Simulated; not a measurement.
# NdH2, a composed functional: a self-consistent calculation at fixed positions

Program: an electronic-structure code (development build), plane waves with its own PAW datasets. The cell is strained, with displaced atoms. It was generated, and needn't be a real material.

## Input

Lengths are in Å, energies in eV and positions fractional. Keys for the starting density, mixing and convergence are left out.

```yaml
crystal:
  lattice:
    - [-0.043862, 2.726119, 2.731982]
    - [2.61952, 0.047247, 2.640873]
    - [2.735867, 2.751357, -0.0691]
  atoms:
    - { symbol: Nd, position: [0.00746, 0.021653, 0.968593] }
    - { symbol: H, position: [0.218921, 0.283376, 0.250358] }
    - { symbol: H, position: [0.694839, 0.748401, 0.803964] }
kpoints:
  mp_grid: { grid: [6, 6, 6], shift: [0.5, 0.5, 0.0] }
magnetization:
  spin_polarized: false
scf:
  occupations: { method: fermi_dirac, width: 0.0508 }
  lower_state_search: standard
hamiltonian:
  pseudopotentials: { kind: paw }
  xc: { exchange: r2scan, correlation: pbe }
basis:
  ecutwfc: 500
```

## Result

- Free energy: -7375.2578 eV per cell, -2458.4193 eV per atom (its zero depends on the PAW datasets)
- Energy extrapolated to zero smearing: -7375.1891 eV per cell
- Valence electrons: 16
- k-points at the start of the run: 108
- Spin: not polarised

Electrons near each atom are the smooth valence density's integral over a sphere (radii in Å: Nd 1.40, H 0.66). The spheres may overlap, only waves up to 11 Å⁻¹ are summed, and the values aren't ionic charges.

| Atom | Electrons |
|---|---|
| Nd 1 | 11.51 |
| H 2 | 0.70 |
| H 3 | 0.71 |

Long-wave Fourier components of the smooth valence density, as its integral over the cell times exp(-iG·r), in electrons:

| h k l | d, Å | Re | Im |
|---|---|---|---|
| 0 0 1 | 3.212 | 7.21 | 1.33 |
| 1 0 0 | 3.172 | 6.83 | -0.36 |
| 1 1 1 | 3.104 | 6.82 | 0.09 |
| 0 1 0 | 3.033 | 6.35 | -0.86 |
| 1 1 0 | 2.717 | 4.23 | -1.31 |
| 1 0 1 | 2.714 | 4.23 | 0.72 |
| 0 1 1 | 2.695 | 4.27 | 0.76 |
| 1 0 -1 | 1.973 | 3.84 | -0.33 |
| 1 1 2 | 1.939 | 3.84 | 0.47 |
| 2 1 1 | 1.929 | 3.79 | 0.15 |
| 0 1 -1 | 1.911 | 3.60 | -0.87 |
| 1 -1 0 | 1.887 | 3.54 | 0.57 |
| 1 2 1 | 1.859 | 3.48 | -0.41 |
| 0 1 2 | 1.666 | 1.55 | 0.50 |

This state isn't known to be the ground state.
